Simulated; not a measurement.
# Cs4Si4Se4, r2SCAN: a self-consistent calculation at fixed positions

Program: an electronic-structure code (development build), plane waves with its own PAW datasets. The cell is disordered. It was generated, and needn't be a real material.

## Input

Lengths are in Å, energies in eV and positions fractional. Keys for the starting density, mixing and convergence are left out.

```yaml
crystal:
  lattice:
    - [6.453939, -0.55092, 0.538199]
    - [-0.455934, 6.794363, -0.858824]
    - [-1.36476, 1.167222, 7.280247]
  atoms:
    - { symbol: Cs, position: [0.109918, 0.573658, 0.650013] }
    - { symbol: Cs, position: [0.677971, 0.895314, 0.569715] }
    - { symbol: Cs, position: [0.847976, 0.025318, 0.098875] }
    - { symbol: Cs, position: [0.3857, 0.299721, 0.01922] }
    - { symbol: Si, position: [0.736636, 0.598017, 0.876708] }
    - { symbol: Si, position: [0.381954, 0.902082, 0.216307] }
    - { symbol: Si, position: [0.171033, 0.291023, 0.364764] }
    - { symbol: Si, position: [0.928543, 0.597799, 0.154302] }
    - { symbol: Se, position: [0.401771, 0.582638, 0.330337] }
    - { symbol: Se, position: [0.728102, 0.332468, 0.416757] }
    - { symbol: Se, position: [0.704803, 0.293861, 0.74079] }
    - { symbol: Se, position: [0.176481, 0.96593, 0.441924] }
kpoints:
  mp_grid: { grid: [3, 3, 3], shift: [0.5, 0.0, 0.5] }
magnetization:
  spin_polarized: false
scf:
  occupations: { method: fermi_dirac, width: 0.1228 }
  lower_state_search: "off"
hamiltonian:
  pseudopotentials: { kind: paw }
  xc: r2scan
basis:
  ecutwfc: 500
```

## Result

- Free energy: -47208.4963 eV per cell, -3934.0414 eV per atom (its zero depends on the PAW datasets)
- Energy extrapolated to zero smearing: -47208.3509 eV per cell
- Valence electrons: 116
- k-points at the start of the run: 14
- Spin: not polarised

Electrons near each atom are the smooth valence density's integral over a sphere (radii in Å: Cs 1.40, Si 1.40, Se 1.40). The spheres may overlap, only waves up to 11 Å⁻¹ are summed, and the values aren't ionic charges.

| Atom | Electrons |
|---|---|
| Cs 1 | 6.81 |
| Cs 2 | 6.81 |
| Cs 3 | 6.78 |
| Cs 4 | 6.81 |
| Si 5 | 3.42 |
| Si 6 | 3.27 |
| Si 7 | 3.34 |
| Si 8 | 3.05 |
| Se 9 | 15.30 |
| Se 10 | 15.02 |
| Se 11 | 15.23 |
| Se 12 | 15.28 |

Long-wave Fourier components of the smooth valence density, as its integral over the cell times exp(-iG·r), in electrons:

| h k l | d, Å | Re | Im |
|---|---|---|---|
| 0 0 1 | 7.447 | -29.9 | -13.2 |
| 0 1 0 | 6.772 | -9.11 | -14.4 |
| 1 0 0 | 6.378 | -8.69 | 9.60 |
| 1 0 -1 | 5.125 | 18.6 | -0.80 |
| 0 1 1 | 5.079 | 8.45 | -3.54 |
| 1 -1 0 | 5.054 | -10.6 | -10.0 |
| 0 1 -1 | 4.944 | -9.91 | -0.70 |
| 1 0 1 | 4.605 | -18.6 | 8.22 |
| 1 -1 -1 | 4.404 | 2.52 | 20.5 |
| 1 1 0 | 4.319 | 35.6 | -2.63 |
| 1 -1 1 | 3.991 | 18.7 | -7.80 |
| 1 1 -1 | 3.830 | -11.9 | 23.1 |
| 0 0 2 | 3.724 | 1.22 | 16.6 |
| 1 1 1 | 3.649 | -26.0 | 4.52 |

This state isn't known to be the ground state.
